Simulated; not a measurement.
# Pt2H2As2S4, a composed functional: a self-consistent calculation at fixed positions

Program: an electronic-structure code (development build), plane waves with its own PAW datasets. The cell is a known structure type with other elements put in, then strained and with its atoms displaced. It was generated, and needn't be a real material.

## Input

Lengths are in Å, energies in eV and positions fractional. Keys for the starting density, mixing and convergence are left out.

```yaml
crystal:
  lattice:
    - [3.63026, 0.000595, -0.000887]
    - [1.813872, -7.67368, -0.000542]
    - [0.001381, -7.3e-05, -5.658144]
  atoms:
    - { symbol: Pt, position: [0.238002, 0.615079, 0.707184] }
    - { symbol: Pt, position: [0.878433, 0.350029, 0.248879] }
    - { symbol: H, position: [0.542592, 0.061361, 0.727037] }
    - { symbol: H, position: [0.669423, 0.89297, 0.264453] }
    - { symbol: As, position: [0.232986, 0.561709, 0.160884] }
    - { symbol: As, position: [0.795872, 0.493172, 0.628431] }
    - { symbol: S, position: [0.517038, 0.16458, 0.353217] }
    - { symbol: S, position: [0.643709, 0.830593, 0.881953] }
    - { symbol: S, position: [0.153405, 0.770318, 0.357022] }
    - { symbol: S, position: [0.848543, 0.266868, 0.859033] }
kpoints:
  mp_grid: { grid: [5, 3, 3], shift: [0.0, 0.0, 0.5] }
magnetization:
  spin_polarized: false
scf:
  occupations: { method: fermi_dirac }
  lower_state_search: "off"
hamiltonian:
  pseudopotentials: { kind: paw }
  xc: { exchange: rpw86, correlation: pbe }
basis:
  ecutwfc: 420
```

## Result

- Free energy: -38671.2383 eV per cell, -3867.1238 eV per atom (its zero depends on the PAW datasets)
- Energy extrapolated to zero smearing: -38671.2044 eV per cell
- Valence electrons: 92
- k-points at the start of the run: 23
- Spin: not polarised

Electrons near each atom are the smooth valence density's integral over a sphere (radii in Å: Pt 1.40, H 0.66, As 1.40, S 1.32). The spheres may overlap, only waves up to 11 Å⁻¹ are summed, and the values aren't ionic charges.

| Atom | Electrons |
|---|---|
| Pt 1 | 17.81 |
| Pt 2 | 17.40 |
| H 3 | 0.44 |
| H 4 | 0.48 |
| As 5 | 14.74 |
| As 6 | 15.58 |
| S 7 | 5.36 |
| S 8 | 5.17 |
| S 9 | 5.79 |
| S 10 | 5.49 |

Long-wave Fourier components of the smooth valence density, as its integral over the cell times exp(-iG·r), in electrons:

| h k l | d, Å | Re | Im |
|---|---|---|---|
| 0 1 0 | 7.674 | -41.8 | 2.39 |
| 0 0 1 | 5.658 | -5.54 | -2.70 |
| 0 1 1 | 4.554 | -9.59 | -2.19 |
| 0 1 -1 | 4.554 | 18.9 | 2.03 |
| 0 2 0 | 3.837 | 7.38 | -5.76 |
| 1 0 0 | 3.533 | 11.5 | -0.56 |
| 1 1 0 | 3.533 | 9.00 | -0.01 |
| 0 2 1 | 3.176 | 8.27 | 8.18 |
| 0 2 -1 | 3.176 | -16.4 | -4.48 |
| 1 0 1 | 2.997 | -2.61 | -10.2 |
| 1 1 1 | 2.997 | 0.58 | 5.51 |
| 1 0 -1 | 2.996 | 0.49 | -0.01 |
| 1 1 -1 | 2.996 | -0.29 | 6.11 |
| 1 -1 0 | 2.961 | -31.2 | 9.05 |

This state isn't known to be the ground state.
